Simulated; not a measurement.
# Ru2Tb2Ge2, a composed functional: a self-consistent calculation at fixed positions

Program: an electronic-structure code (development build), plane waves with its own PAW datasets. The cell is a known structure type with other elements put in, at an estimated volume. It was generated, and needn't be a real material.

## Input

Lengths are in Å, energies in eV and positions fractional. Keys for the starting density, mixing and convergence are left out.

```yaml
crystal:
  lattice:
    - [2.164381, 3.748814, 0.0]
    - [-2.164381, 3.748814, 0.0]
    - [0.0, 0.0, 7.231384]
  atoms:
    - { symbol: Ru, position: [0.3333, 0.3334, 0.7119] }
    - { symbol: Ru, position: [0.6666, 0.6667, 0.2119] }
    - { symbol: Tb, position: [0.0, 0.0, 0.0] }
    - { symbol: Tb, position: [0.0, 0.0, 0.5] }
    - { symbol: Ge, position: [0.3333, 0.3334, 0.2752] }
    - { symbol: Ge, position: [0.6666, 0.6667, 0.7752] }
kpoints:
  mp_grid: { grid: [5, 5, 3], shift: [0.0, 0.0, 0.0] }
magnetization:
  spin_polarized: false
scf:
  occupations: { method: fermi_dirac, width: 0.0289 }
  lower_state_search: standard
hamiltonian:
  pseudopotentials: { kind: paw }
  xc: { exchange: r2scan, correlation: pbe }
basis:
  ecutwfc: 500
```

## Result

- Free energy: -40288.1017 eV per cell, -6714.6836 eV per atom (its zero depends on the PAW datasets)
- Energy extrapolated to zero smearing: -40288.0955 eV per cell
- Valence electrons: 98
- k-points at the start of the run: 24
- Spin: not polarised

Electrons near each atom are the smooth valence density's integral over a sphere (radii in Å: Ru 1.40, Tb 1.40, Ge 1.40). The spheres may overlap, only waves up to 11 Å⁻¹ are summed, and the values aren't ionic charges.

| Atom | Electrons |
|---|---|
| Ru 1 | 15.26 |
| Ru 2 | 15.26 |
| Tb 3 | 16.83 |
| Tb 4 | 16.83 |
| Ge 5 | 13.17 |
| Ge 6 | 13.17 |

Long-wave Fourier components of the smooth valence density, as its integral over the cell times exp(-iG·r), in electrons:

| h k l | d, Å | Re | Im |
|---|---|---|---|
| 0 1 0 | 3.749 | 4.49 | 0.01 |
| 1 0 0 | 3.749 | 4.49 | -0.01 |
| 1 1 0 | 3.749 | 4.50 | 0.00 |
| 0 0 2 | 3.616 | -14.1 | -3.79 |
| 0 1 1 | 3.328 | 0.29 | 7.20 |
| 0 1 -1 | 3.328 | -0.29 | 7.20 |
| 1 0 1 | 3.328 | 0.29 | 7.20 |
| 1 0 -1 | 3.328 | -0.29 | 7.20 |
| 1 1 1 | 3.328 | -0.29 | -7.20 |
| 1 1 -1 | 3.328 | 0.29 | -7.20 |
| 0 1 2 | 2.603 | 36.3 | 1.10 |
| 0 1 -2 | 2.603 | 36.3 | -1.11 |
| 1 0 2 | 2.603 | 36.3 | 1.11 |
| 1 0 -2 | 2.603 | 36.3 | -1.10 |

This state isn't known to be the ground state.
